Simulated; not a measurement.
# PdZr2Sb3, r2SCAN: a self-consistent calculation at fixed positions

Program: an electronic-structure code (development build), plane waves with its own PAW datasets. The cell is a known structure type with other elements put in, at an estimated volume. It was generated, and needn't be a real material.

## Input

Lengths are in Å, energies in eV and positions fractional. Keys for the starting density, mixing and convergence are left out.

```yaml
crystal:
  lattice:
    - [3.981344, 0.0, 0.0]
    - [0.0, 3.981344, 0.0]
    - [0.0, 0.0, 8.78747]
  atoms:
    - { symbol: Pd, position: [0.0, 0.0, 0.0] }
    - { symbol: Zr, position: [0.0, 0.5, 0.7365] }
    - { symbol: Zr, position: [0.5, 0.0, 0.2635] }
    - { symbol: Sb, position: [0.5, 0.5, 0.0] }
    - { symbol: Sb, position: [0.0, 0.5, 0.3835] }
    - { symbol: Sb, position: [0.5, 0.0, 0.6165] }
kpoints:
  mp_grid: { grid: [5, 5, 2], shift: [0.0, 0.0, 0.0] }
magnetization:
  spin_polarized: false
scf:
  occupations: { method: fermi_dirac }
  lower_state_search: "off"
hamiltonian:
  pseudopotentials: { kind: paw }
  xc: r2scan
basis:
  ecutwfc: 500
```

## Result

- Free energy: -34877.1431 eV per cell, -5812.8572 eV per atom (its zero depends on the PAW datasets)
- Energy extrapolated to zero smearing: -34877.0727 eV per cell
- Valence electrons: 87
- k-points at the start of the run: 12
- Spin: not polarised

Electrons near each atom are the smooth valence density's integral over a sphere (radii in Å: Pd 1.40, Zr 1.40, Sb 1.40). The spheres may overlap, only waves up to 11 Å⁻¹ are summed, and the values aren't ionic charges.

| Atom | Electrons |
|---|---|
| Pd 1 | 17.34 |
| Zr 2 | 9.90 |
| Zr 3 | 9.90 |
| Sb 4 | 13.25 |
| Sb 5 | 13.21 |
| Sb 6 | 13.21 |

Long-wave Fourier components of the smooth valence density, as its integral over the cell times exp(-iG·r), in electrons:

| h k l | d, Å | Re | Im |
|---|---|---|---|
| 0 0 1 | 8.787 | 8.38 | 0.00 |
| 0 0 2 | 4.394 | 12.1 | 0.00 |
| 0 1 0 | 3.981 | 3.07 | 0.00 |
| 1 0 0 | 3.981 | 3.07 | 0.00 |
| 0 1 1 | 3.627 | 3.03 | -0.43 |
| 0 1 -1 | 3.627 | 3.03 | 0.43 |
| 1 0 1 | 3.627 | 3.03 | 0.43 |
| 1 0 -1 | 3.627 | 3.03 | -0.43 |
| 0 1 2 | 2.950 | 2.80 | -15.5 |
| 0 1 -2 | 2.950 | 2.80 | 15.5 |
| 1 0 2 | 2.950 | 2.80 | 15.5 |
| 1 0 -2 | 2.950 | 2.80 | -15.5 |
| 0 0 3 | 2.929 | 33.3 | 0.00 |
| 1 1 0 | 2.815 | -8.09 | 0.00 |

This state isn't known to be the ground state.
